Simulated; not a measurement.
# Nd2CO6, a composed functional: a self-consistent calculation at fixed positions

Program: an electronic-structure code (development build), plane waves with its own PAW datasets. The cell is a known structure type with other elements put in, at an estimated volume. It was generated, and needn't be a real material.

## Input

Lengths are in Å, energies in eV and positions fractional. Keys for the starting density, mixing and convergence are left out.

```yaml
crystal:
  lattice:
    - [0.0, 4.125484, 0.0]
    - [4.024479, 0.0, 0.0]
    - [2.01224, 2.062742, -6.519881]
  atoms:
    - { symbol: Nd, position: [0.66854, 0.16854, 0.66292] }
    - { symbol: Nd, position: [0.33146, 0.83146, 0.33708] }
    - { symbol: C, position: [0.0, 0.5, 0.0] }
    - { symbol: O, position: [0.269, 0.3791, 0.8868] }
    - { symbol: O, position: [0.8442, 0.7341, 0.8868] }
    - { symbol: O, position: [0.731, 0.2659, 0.1132] }
    - { symbol: O, position: [0.1558, 0.6209, 0.1132] }
    - { symbol: O, position: [0.2421, 0.2421, 0.5158] }
    - { symbol: O, position: [0.7579, 0.7579, 0.4842] }
kpoints:
  mp_grid: { grid: [5, 5, 3], shift: [0.5, 0.5, 0.0] }
magnetization:
  spin_polarized: false
scf:
  occupations: { method: fermi_dirac }
  lower_state_search: "off"
hamiltonian:
  pseudopotentials: { kind: paw }
  xc: { exchange: { rpbe: 0.71, pbe: 0.29 }, correlation: pbe }
basis:
  ecutwfc: 420
```

## Result

- Free energy: -18342.1835 eV per cell, -2038.0204 eV per atom (its zero depends on the PAW datasets)
- Energy extrapolated to zero smearing: -18341.7220 eV per cell
- Valence electrons: 68
- k-points at the start of the run: 38
- Spin: not polarised

Electrons near each atom are the smooth valence density's integral over a sphere (radii in Å: Nd 1.40, C 1.06, O 0.95). The spheres may overlap, only waves up to 11 Å⁻¹ are summed, and the values aren't ionic charges.

| Atom | Electrons |
|---|---|
| Nd 1 | 11.62 |
| Nd 2 | 11.62 |
| C 3 | 6.06 |
| O 4 | 5.86 |
| O 5 | 5.86 |
| O 6 | 5.86 |
| O 7 | 5.86 |
| O 8 | 5.71 |
| O 9 | 5.71 |

Long-wave Fourier components of the smooth valence density, as its integral over the cell times exp(-iG·r), in electrons:

| h k l | d, Å | Re | Im |
|---|---|---|---|
| 0 0 1 | 6.520 | -2.65 | 0.00 |
| 1 0 0 | 3.933 | -0.89 | 0.00 |
| 1 0 1 | 3.933 | -0.89 | 0.00 |
| 0 1 0 | 3.845 | -2.05 | 0.00 |
| 0 1 1 | 3.845 | -2.05 | 0.00 |
| 0 0 2 | 3.260 | 7.64 | 0.00 |
| 1 0 2 | 2.992 | 15.6 | 0.00 |
| 1 0 -1 | 2.992 | 15.6 | 0.00 |
| 0 1 2 | 2.953 | -19.7 | 0.00 |
| 0 1 -1 | 2.953 | -19.7 | 0.00 |
| 1 1 1 | 2.881 | -7.06 | 0.00 |
| 1 -1 0 | 2.881 | -7.06 | 0.00 |
| 1 1 2 | 2.635 | -5.43 | -9.50 |
| 1 1 0 | 2.635 | -5.43 | 9.50 |

This state isn't known to be the ground state.
